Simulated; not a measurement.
# H6RuMg2, PBE0: a self-consistent calculation at fixed positions

Program: an electronic-structure code (development build), plane waves with its own PAW datasets. The cell is a known structure type with other elements put in, then strained and with its atoms displaced. It was generated, and needn't be a real material.

## Input

Lengths are in Å, energies in eV and positions fractional. Keys for the starting density, mixing and convergence are left out.

```yaml
crystal:
  lattice:
    - [-0.01378, 3.101236, 3.158538]
    - [3.256183, -0.084252, 3.22901]
    - [3.217316, 3.13284, -0.045385]
  atoms:
    - { symbol: H, position: [0.764963, 0.234054, 0.252278] }
    - { symbol: H, position: [0.244424, 0.747168, 0.259326] }
    - { symbol: H, position: [0.232607, 0.748026, 0.766824] }
    - { symbol: H, position: [0.7441, 0.243959, 0.766548] }
    - { symbol: H, position: [0.271692, 0.219952, 0.750467] }
    - { symbol: H, position: [0.761989, 0.738561, 0.225804] }
    - { symbol: Ru, position: [0.007827, 0.984577, 0.00699] }
    - { symbol: Mg, position: [0.273103, 0.234256, 0.236546] }
    - { symbol: Mg, position: [0.761034, 0.744649, 0.741925] }
kpoints:
  mp_grid: { grid: [4, 3, 3], shift: [0, 0, 0] }
magnetization:
  spin_polarized: false
scf:
  occupations: { method: fermi_dirac }
hamiltonian:
  pseudopotentials: { kind: paw }
  xc: pbe0
basis:
  ecutwfc: 420
```

## Result

The hybrid ran on the mesh above. Its free energy and density were then corrected to a 5×5×5 mesh, by adding the change that a PBE run showed between the two meshes.

- Free energy: -9827.0961 eV per cell, -1091.8996 eV per atom (its zero depends on the PAW datasets)
- Valence electrons: 42
- k-points at the start of the run: 19
- Spin: not polarised

Electrons near each atom are the smooth valence density's integral over a sphere (radii in Å: H 0.66, Ru 1.40, Mg 1.40). The spheres may overlap, only waves up to 11 Å⁻¹ are summed, and the values aren't ionic charges.

| Atom | Electrons |
|---|---|
| H 1 | 0.75 |
| H 2 | 0.78 |
| H 3 | 0.79 |
| H 4 | 0.76 |
| H 5 | 0.75 |
| H 6 | 0.76 |
| Ru 7 | 16.48 |
| Mg 8 | 9.09 |
| Mg 9 | 9.08 |

Long-wave Fourier components of the smooth valence density, as its integral over the cell times exp(-iG·r), in electrons:

| h k l | d, Å | Re | Im |
|---|---|---|---|
| 0 1 0 | 3.777 | 12.3 | 1.18 |
| 0 0 1 | 3.717 | 12.0 | -0.50 |
| 1 0 0 | 3.667 | 10.9 | -0.49 |
| 1 1 1 | 3.645 | 11.1 | 0.03 |
| 0 1 1 | 3.243 | -2.68 | -1.19 |
| 1 1 0 | 3.215 | -2.83 | 1.26 |
| 1 0 1 | 3.157 | -2.96 | -0.45 |
| 0 1 -1 | 2.295 | 18.3 | 0.91 |
| 1 2 1 | 2.292 | 18.3 | 1.57 |
| 1 -1 0 | 2.281 | 18.0 | -3.36 |
| 1 0 -1 | 2.275 | 18.0 | -1.96 |
| 1 1 2 | 2.244 | 17.9 | 1.23 |
| 2 1 1 | 2.213 | 17.7 | -1.28 |
| 0 2 1 | 1.969 | 4.38 | 0.63 |

This state isn't known to be the ground state.
